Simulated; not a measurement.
# ThAg2, a composed functional: a self-consistent calculation at fixed positions

Program: an electronic-structure code (development build), plane waves with its own PAW datasets. The cell is strained, with displaced atoms. It was generated, and needn't be a real material.

## Input

Lengths are in Å, energies in eV and positions fractional. Keys for the starting density, mixing and convergence are left out.

```yaml
crystal:
  lattice:
    - [2.455588, 4.362378, 0.013573]
    - [-2.562081, 4.423862, -0.004376]
    - [0.012446, 0.003682, 3.400716]
  atoms:
    - { symbol: Th, position: [0.027883, 0.954172, 0.083914] }
    - { symbol: Ag, position: [0.34311, 0.396974, 0.534926] }
    - { symbol: Ag, position: [0.74112, 0.667175, 0.474938] }
kpoints:
  mp_grid: { grid: [4, 4, 5], shift: [0.5, 0.5, 0.5] }
magnetization:
  spin_polarized: false
scf:
  occupations: { method: fermi_dirac, width: 0.1426 }
  lower_state_search: "off"
hamiltonian:
  pseudopotentials: { kind: paw }
  xc: { exchange: r2scan, correlation: pbesol }
basis:
  ecutwfc: 500
```

## Result

- Free energy: -28484.8338 eV per cell, -9494.9446 eV per atom (its zero depends on the PAW datasets)
- Energy extrapolated to zero smearing: -28484.7712 eV per cell
- Valence electrons: 50
- k-points at the start of the run: 40
- Spin: not polarised

Electrons near each atom are the smooth valence density's integral over a sphere (radii in Å: Th 1.40, Ag 1.40). The spheres may overlap, only waves up to 11 Å⁻¹ are summed, and the values aren't ionic charges.

| Atom | Electrons |
|---|---|
| Th 1 | 8.53 |
| Ag 2 | 18.18 |
| Ag 3 | 18.17 |

Long-wave Fourier components of the smooth valence density, as the integral over the cell of the density times exp(-iG·r), in electrons:

| h k l | d, Å | Re | Im |
|---|---|---|---|
| 0 1 0 | 4.403 | -13.7 | 6.08 |
| 1 1 0 | 4.392 | -7.31 | 7.85 |
| 1 0 0 | 4.311 | -2.88 | 1.40 |
| 0 0 1 | 3.401 | -23.1 | -1.52 |
| 0 1 -1 | 2.698 | 13.6 | 0.04 |
| 1 1 1 | 2.692 | 9.39 | -4.86 |
| 1 1 -1 | 2.686 | 16.0 | -4.76 |
| 0 1 1 | 2.684 | 20.5 | -4.89 |
| 1 0 1 | 2.680 | 12.9 | -5.09 |
| 1 0 -1 | 2.660 | 5.50 | 0.26 |
| 1 2 0 | 2.556 | 19.3 | -12.4 |
| 1 -1 0 | 2.508 | 22.1 | -2.35 |
| 2 1 0 | 2.502 | 18.2 | -14.3 |
| 0 2 0 | 2.201 | -0.80 | 1.84 |

This state isn't known to be the ground state.
